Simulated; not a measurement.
# BH3, r2SCAN50: a self-consistent calculation at fixed positions

Program: an electronic-structure code (development build), plane waves with its own PAW datasets. The system is an isolated atom, molecule or cluster in a periodic box.

## Input

Lengths are in Å, energies in eV and positions fractional. Keys for the starting density, mixing and convergence are left out.

```yaml
crystal:
  lattice:
    - [10.09337, 0.0, 0.0]
    - [0.0, 9.644391, 0.0]
    - [0.0, 0.0, 9.270753]
  atoms:
    - { symbol: B, position: [0.496468611, 0.513770446, 0.482993907] }
    - { symbol: H, position: [0.485123628, 0.421845404, 0.561153012] }
    - { symbol: H, position: [0.403080657, 0.578154596, 0.44475018] }
    - { symbol: H, position: [0.596919343, 0.542672096, 0.438846988] }
kpoints:
  mp_grid: { grid: [1, 1, 1], shift: [0, 0, 0] }
magnetization:
  spin_polarized: false
scf:
  occupations: { method: fermi_dirac }
hamiltonian:
  pseudopotentials: { kind: paw }
  xc: r2scan50
basis:
  ecutwfc: 500
```

## Result

- Free energy: -203.4286 eV per cell, -50.8571 eV per atom (its zero depends on the PAW datasets)
- Valence electrons: 6
- k-points at the start of the run: 1
- Spin: not polarised

Electrons near each atom are the smooth valence density's integral over a sphere (radii in Å: B 1.15, H 0.66). The spheres may overlap, only waves up to 11 Å⁻¹ are summed, and the values aren't ionic charges.

| Atom | Electrons |
|---|---|
| B 1 | 3.26 |
| H 2 | 0.84 |
| H 3 | 0.81 |
| H 4 | 0.86 |

Long-wave Fourier components of the smooth valence density, as its integral over the cell times exp(-iG·r), in electrons:

| h k l | d, Å | Re | Im |
|---|---|---|---|
| 1 0 0 | 10.093 | -5.30 | -0.16 |
| 0 1 0 | 9.644 | -5.38 | 0.49 |
| 0 0 1 | 9.271 | -5.43 | -0.62 |
| 1 1 0 | 6.973 | 4.85 | -0.25 |
| 1 -1 0 | 6.973 | 4.67 | 0.44 |
| 1 0 1 | 6.828 | 4.87 | 0.62 |
| 1 0 -1 | 6.828 | 4.75 | -0.33 |
| 0 1 1 | 6.684 | 5.39 | 0.13 |
| 0 1 -1 | 6.684 | 4.38 | -1.02 |
| 1 1 1 | 5.573 | -4.92 | -0.27 |
| 1 1 -1 | 5.573 | -3.89 | 0.70 |
| 1 -1 1 | 5.573 | -3.87 | -0.79 |
| 1 -1 -1 | 5.573 | -4.62 | -0.01 |
| 2 0 0 | 5.047 | 3.61 | 0.26 |

This state isn't known to be the ground state.
